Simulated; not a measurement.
# Au2Tl2Cl8, PBE: a self-consistent calculation at fixed positions

Program: an electronic-structure code (development build), plane waves with its own PAW datasets. The cell is disordered. It was generated, and needn't be a real material.

## Input

Lengths are in Å, energies in eV and positions fractional. Keys for the starting density, mixing and convergence are left out.

```yaml
crystal:
  lattice:
    - [6.848001, 0.575157, -0.931954]
    - [-0.433975, 6.273292, 0.658309]
    - [0.733503, -0.126157, 8.78191]
  atoms:
    - { symbol: Au, position: [0.639998, 0.528759, 0.656531] }
    - { symbol: Au, position: [0.176905, 0.332427, 0.637771] }
    - { symbol: Tl, position: [0.211797, 0.86363, 0.097131] }
    - { symbol: Tl, position: [0.748158, 0.037793, 0.600666] }
    - { symbol: Cl, position: [0.322145, 0.850693, 0.749571] }
    - { symbol: Cl, position: [0.650351, 0.616687, 0.010275] }
    - { symbol: Cl, position: [0.771152, 0.734121, 0.318383] }
    - { symbol: Cl, position: [0.25785, 0.375737, 0.99965] }
    - { symbol: Cl, position: [0.391603, 0.447677, 0.320496] }
    - { symbol: Cl, position: [0.141904, 0.912866, 0.446084] }
    - { symbol: Cl, position: [0.615577, 0.143265, 0.151978] }
    - { symbol: Cl, position: [0.973838, 0.321034, 0.297335] }
kpoints:
  mp_grid: { grid: [3, 3, 2], shift: [0.0, 0.5, 0.5] }
magnetization:
  spin_polarized: false
scf:
  occupations: { method: fermi_dirac }
  lower_state_search: "off"
hamiltonian:
  pseudopotentials: { kind: paw }
  xc: pbe
basis:
  ecutwfc: 420
```

## Result

- Free energy: -57819.8180 eV per cell, -4818.3182 eV per atom (its zero depends on the PAW datasets)
- Energy extrapolated to zero smearing: -57819.5971 eV per cell
- Valence electrons: 120
- k-points at the start of the run: 9
- Spin: not polarised

Electrons near each atom are the smooth valence density's integral over a sphere (radii in Å: Au 1.40, Tl 1.40, Cl 1.28). The spheres may overlap, only waves up to 11 Å⁻¹ are summed, and the values aren't ionic charges.

| Atom | Electrons |
|---|---|
| Au 1 | 17.45 |
| Au 2 | 17.41 |
| Tl 3 | 11.06 |
| Tl 4 | 11.06 |
| Cl 5 | 6.01 |
| Cl 6 | 5.95 |
| Cl 7 | 5.93 |
| Cl 8 | 5.99 |
| Cl 9 | 5.95 |
| Cl 10 | 5.99 |
| Cl 11 | 5.92 |
| Cl 12 | 5.92 |

Long-wave Fourier components of the smooth valence density, as its integral over the cell times exp(-iG·r), in electrons:

| h k l | d, Å | Re | Im |
|---|---|---|---|
| 0 0 1 | 8.770 | -18.0 | 9.25 |
| 1 0 0 | 6.925 | -6.10 | -6.12 |
| 0 1 0 | 6.300 | -12.4 | -4.21 |
| 1 0 -1 | 5.581 | -5.05 | -3.14 |
| 0 1 1 | 5.333 | 9.58 | -0.33 |
| 1 0 1 | 5.300 | -7.57 | -16.3 |
| 0 1 -1 | 4.925 | -1.74 | 20.0 |
| 1 1 0 | 4.672 | 2.57 | -10.5 |
| 1 -1 0 | 4.649 | 18.6 | 4.56 |
| 0 0 2 | 4.385 | -5.37 | -37.5 |
| 1 -1 -1 | 4.284 | -4.20 | -20.9 |
| 1 1 1 | 4.169 | 12.9 | -5.88 |
| 1 1 -1 | 4.079 | -5.49 | 3.37 |
| 1 -1 1 | 3.951 | -19.4 | -0.61 |

This state isn't known to be the ground state.
